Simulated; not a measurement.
# Ir4Ge4Lu4, r2SCAN: a self-consistent calculation at fixed positions

Program: an electronic-structure code (development build), plane waves with its own PAW datasets. The cell is a crystal's, with a point defect. It was generated, and needn't be a real material.

## Input

Lengths are in Å, energies in eV and positions fractional. Keys for the starting density, mixing and convergence are left out.

```yaml
crystal:
  lattice:
    - [6.699072, -0.162299, 0.026545]
    - [-0.102065, 4.169492, -0.045569]
    - [0.029973, -0.081821, 7.468921]
  atoms:
    - { symbol: Ir, position: [0.33435, 0.249903, 0.433399] }
    - { symbol: Ir, position: [0.169852, 0.758197, 0.9502] }
    - { symbol: Ir, position: [0.838911, 0.248168, 0.06139] }
    - { symbol: Ge, position: [0.664408, 0.758926, 0.557811] }
    - { symbol: Lu, position: [0.998244, 0.252108, 0.697539] }
    - { symbol: Lu, position: [0.51368, 0.751366, 0.17423] }
    - { symbol: Lu, position: [0.488523, 0.240244, 0.803175] }
    - { symbol: Lu, position: [0.009949, 0.746264, 0.314871] }
    - { symbol: Ge, position: [0.201757, 0.252196, 0.12065] }
    - { symbol: Ge, position: [0.288546, 0.748564, 0.606004] }
    - { symbol: Ge, position: [0.702706, 0.237315, 0.384662] }
    - { symbol: Ir, position: [0.789101, 0.752076, 0.883147] }
kpoints:
  mp_grid: { grid: [3, 4, 3], shift: [0.0, 0.5, 0.5] }
magnetization:
  spin_polarized: false
scf:
  occupations: { method: gaussian, width: 0.0452 }
  lower_state_search: "off"
hamiltonian:
  pseudopotentials: { kind: paw }
  xc: r2scan
basis:
  ecutwfc: 500
```

## Result

- Free energy: -123989.3184 eV per cell, -10332.4432 eV per atom (its zero depends on the PAW datasets)
- Energy extrapolated to zero smearing: -123989.3115 eV per cell
- Valence electrons: 224
- k-points at the start of the run: 18
- Spin: not polarised

Electrons near each atom are the smooth valence density's integral over a sphere (radii in Å: Ir 1.40, Ge 1.40, Lu 1.40). The spheres may overlap, only waves up to 11 Å⁻¹ are summed, and the values aren't ionic charges.

| Atom | Electrons |
|---|---|
| Ir 1 | 16.30 |
| Ir 2 | 16.23 |
| Ir 3 | 16.29 |
| Ge 4 | 13.29 |
| Lu 5 | 23.02 |
| Lu 6 | 23.02 |
| Lu 7 | 23.00 |
| Lu 8 | 22.99 |
| Ge 9 | 13.58 |
| Ge 10 | 13.46 |
| Ge 11 | 13.42 |
| Ir 12 | 16.36 |

Long-wave Fourier components of the smooth valence density, as its integral over the cell times exp(-iG·r), in electrons:

| h k l | d, Å | Re | Im |
|---|---|---|---|
| 0 0 1 | 7.467 | 5.40 | 0.06 |
| 1 0 0 | 6.693 | 1.93 | -1.14 |
| 1 0 1 | 5.002 | 2.43 | 3.55 |
| 1 0 -1 | 4.966 | 4.09 | 4.04 |
| 0 1 0 | 4.165 | 2.94 | 0.03 |
| 0 0 2 | 3.734 | -14.7 | 0.26 |
| 0 1 -1 | 3.671 | -24.4 | 1.83 |
| 1 -1 0 | 3.616 | -0.58 | 1.23 |
| 0 1 1 | 3.604 | 24.9 | 3.82 |
| 1 1 0 | 3.462 | -3.79 | 1.08 |
| 2 0 0 | 3.346 | 15.4 | -2.84 |
| 1 -1 1 | 3.284 | -2.23 | 4.12 |
| 1 0 2 | 3.271 | -13.5 | 2.09 |
| 1 0 -2 | 3.251 | 9.82 | -3.77 |

This state isn't known to be the ground state.
